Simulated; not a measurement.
# BCRhCe, a composed functional: a self-consistent calculation at fixed positions

Program: an electronic-structure code (development build), plane waves with its own PAW datasets. The system is an isolated atom, molecule or cluster in a periodic box.

## Input

Lengths are in Å, energies in eV and positions fractional. Keys for the starting density, mixing and convergence are left out.

```yaml
crystal:
  lattice:
    - [13.407562, 0.0, 0.0]
    - [0.0, 11.729145, 0.0]
    - [0.0, 0.0, 13.141122]
  atoms:
    - { symbol: B, position: [0.560069919, 0.55330481, 0.444980431] }
    - { symbol: C, position: [0.494577499, 0.469167826, 0.39869904] }
    - { symbol: Rh, position: [0.609224053, 0.512314927, 0.60130096] }
    - { symbol: Ce, position: [0.390775947, 0.44669519, 0.568219427] }
kpoints:
  mp_grid: { grid: [1, 1, 1], shift: [0.0, 0.0, 0.0] }
magnetization:
  spin_polarized: false
scf:
  occupations: { method: methfessel_paxton, width: 0.0444 }
  lower_state_search: "off"
hamiltonian:
  pseudopotentials: { kind: paw }
  xc: { exchange: rpbe, correlation: pbe }
basis:
  ecutwfc: 420
```

## Result

- Free energy: -13395.9329 eV per cell, -3348.9832 eV per atom (its zero depends on the PAW datasets)
- Energy extrapolated to zero smearing: -13395.9283 eV per cell
- Valence electrons: 36
- k-points at the start of the run: 1
- Spin: not polarised

Electrons near each atom are the smooth valence density's integral over a sphere (radii in Å: B 1.15, C 1.06, Rh 1.40, Ce 1.40). The spheres may overlap, only waves up to 11 Å⁻¹ are summed, and the values aren't ionic charges.

| Atom | Electrons |
|---|---|
| B 1 | 2.91 |
| C 2 | 3.60 |
| Rh 3 | 15.91 |
| Ce 4 | 9.28 |

Long-wave Fourier components of the smooth valence density, as its integral over the cell times exp(-iG·r), in electrons:

| h k l | d, Å | Re | Im |
|---|---|---|---|
| 1 0 0 | 13.408 | -28.4 | 4.77 |
| 0 0 1 | 13.141 | -29.4 | 10.7 |
| 0 1 0 | 11.729 | -33.4 | -2.03 |
| 1 0 1 | 9.385 | 20.0 | -10.8 |
| 1 0 -1 | 9.385 | 26.4 | 4.07 |
| 1 1 0 | 8.828 | 23.2 | -3.46 |
| 1 -1 0 | 8.828 | 29.6 | -6.47 |
| 0 1 1 | 8.751 | 27.6 | -8.41 |
| 0 1 -1 | 8.751 | 26.9 | 11.9 |
| 1 1 1 | 7.328 | -15.7 | 8.16 |
| 1 1 -1 | 7.328 | -21.9 | -3.65 |
| 1 -1 1 | 7.328 | -20.7 | 13.0 |
| 1 -1 -1 | 7.328 | -27.7 | -3.37 |
| 2 0 0 | 6.704 | 11.0 | -7.55 |

This state isn't known to be the ground state.
